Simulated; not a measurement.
# Sc2Al2O2C2Re4Co8Sn4, LDA: a self-consistent calculation at fixed positions

Program: an electronic-structure code (development build), plane waves with its own PAW datasets. The cell is a stack of two films. It was generated, and needn't be a real material.

## Input

Lengths are in Å, energies in eV and positions fractional. Keys for the starting density, mixing and convergence are left out.

```yaml
crystal:
  lattice:
    - [3.899598, 0.011412, 0.014386]
    - [1.95968, 3.305493, -0.041601]
    - [0.100654, -0.394218, 26.710698]
  atoms:
    - { symbol: Sc, position: [0.617137, 0.772935, 0.197986] }
    - { symbol: Sc, position: [0.293749, 0.466609, 0.056493] }
    - { symbol: Al, position: [0.284819, 0.486921, 0.262685] }
    - { symbol: Al, position: [0.964937, 0.148946, 0.138574] }
    - { symbol: O, position: [0.964295, 0.139451, 0.080957] }
    - { symbol: O, position: [0.631593, 0.769729, 0.026942] }
    - { symbol: C, position: [0.277335, 0.472328, 0.159021] }
    - { symbol: C, position: [0.96249, 0.133347, 0.238325] }
    - { symbol: Re, position: [0.182859, 0.704636, 0.364184] }
    - { symbol: Re, position: [0.534549, 0.02375, 0.533846] }
    - { symbol: Re, position: [0.858552, 0.358673, 0.703051] }
    - { symbol: Re, position: [0.18546, 0.690284, 0.87491] }
    - { symbol: Co, position: [0.87879, 0.350338, 0.322754] }
    - { symbol: Co, position: [0.183527, 0.700271, 0.490153] }
    - { symbol: Co, position: [0.557124, 0.021786, 0.661004] }
    - { symbol: Co, position: [0.862021, 0.351042, 0.830541] }
    - { symbol: Co, position: [0.548351, 0.018849, 0.40813] }
    - { symbol: Co, position: [0.890888, 0.327791, 0.576083] }
    - { symbol: Co, position: [0.218626, 0.673596, 0.748188] }
    - { symbol: Co, position: [0.523851, 0.021365, 0.916627] }
    - { symbol: Sn, position: [0.876948, 0.347624, 0.449833] }
    - { symbol: Sn, position: [0.224976, 0.682925, 0.61618] }
    - { symbol: Sn, position: [0.535587, 0.008453, 0.787106] }
    - { symbol: Sn, position: [0.851816, 0.359812, 0.958281] }
kpoints:
  mp_grid: { grid: [5, 6, 1], shift: [0.0, 0.0, 0.5] }
magnetization:
  spin_polarized: false
scf:
  occupations: { method: fermi_dirac }
  lower_state_search: "off"
hamiltonian:
  pseudopotentials: { kind: paw }
  xc: lda
basis:
  ecutwfc: 420
```

## Result

- Free energy: -113242.3547 eV per cell, -4718.4314 eV per atom (its zero depends on the PAW datasets)
- Energy extrapolated to zero smearing: -113241.9497 eV per cell
- Valence electrons: 300
- k-points at the start of the run: 16
- Spin: not polarised

Electrons near each atom are the smooth valence density's integral over a sphere (radii in Å: Sc 1.40, Al 1.40, O 0.95, C 1.06, Re 1.40, Co 1.39, Sn 1.40). The spheres may overlap, only waves up to 11 Å⁻¹ are summed, and the values aren't ionic charges.

| Atom | Electrons |
|---|---|
| Sc 1 | 9.88 |
| Sc 2 | 9.41 |
| Al 3 | 2.25 |
| Al 4 | 3.84 |
| O 5 | 5.84 |
| O 6 | 5.55 |
| C 7 | 3.61 |
| C 8 | 3.57 |
| Re 9 | 13.61 |
| Re 10 | 13.62 |
| Re 11 | 13.57 |
| Re 12 | 13.60 |
| Co 13 | 16.82 |
| Co 14 | 17.15 |
| Co 15 | 17.09 |
| Co 16 | 17.07 |
| Co 17 | 17.12 |
| Co 18 | 17.19 |
| Co 19 | 17.14 |
| Co 20 | 17.14 |
| Sn 21 | 12.67 |
| Sn 22 | 12.66 |
| Sn 23 | 12.66 |
| Sn 24 | 12.40 |

Long-wave Fourier components of the smooth valence density, as its integral over the cell times exp(-iG·r), in electrons:

| h k l | d, Å | Re | Im |
|---|---|---|---|
| 0 0 1 | 26.701 | -36.0 | 45.1 |
| 0 0 2 | 13.351 | 9.12 | 25.6 |
| 0 0 3 | 8.900 | -1.38 | -5.41 |
| 0 0 4 | 6.675 | -13.6 | 1.51 |
| 0 0 5 | 5.340 | -1.53 | 5.57 |
| 0 0 6 | 4.450 | -4.00 | -14.1 |
| 0 0 7 | 3.814 | -23.1 | -16.3 |
| 1 1 0 | 3.366 | -1.81 | -11.7 |
| 1 0 0 | 3.348 | 3.94 | 12.1 |
| 1 1 -1 | 3.343 | 0.82 | -4.41 |
| 0 0 8 | 3.338 | -24.7 | 4.21 |
| 1 1 1 | 3.336 | -14.0 | -5.44 |
| 1 0 1 | 3.331 | -5.21 | -4.23 |
| 1 0 -1 | 3.313 | -10.2 | 11.5 |

This state isn't known to be the ground state.
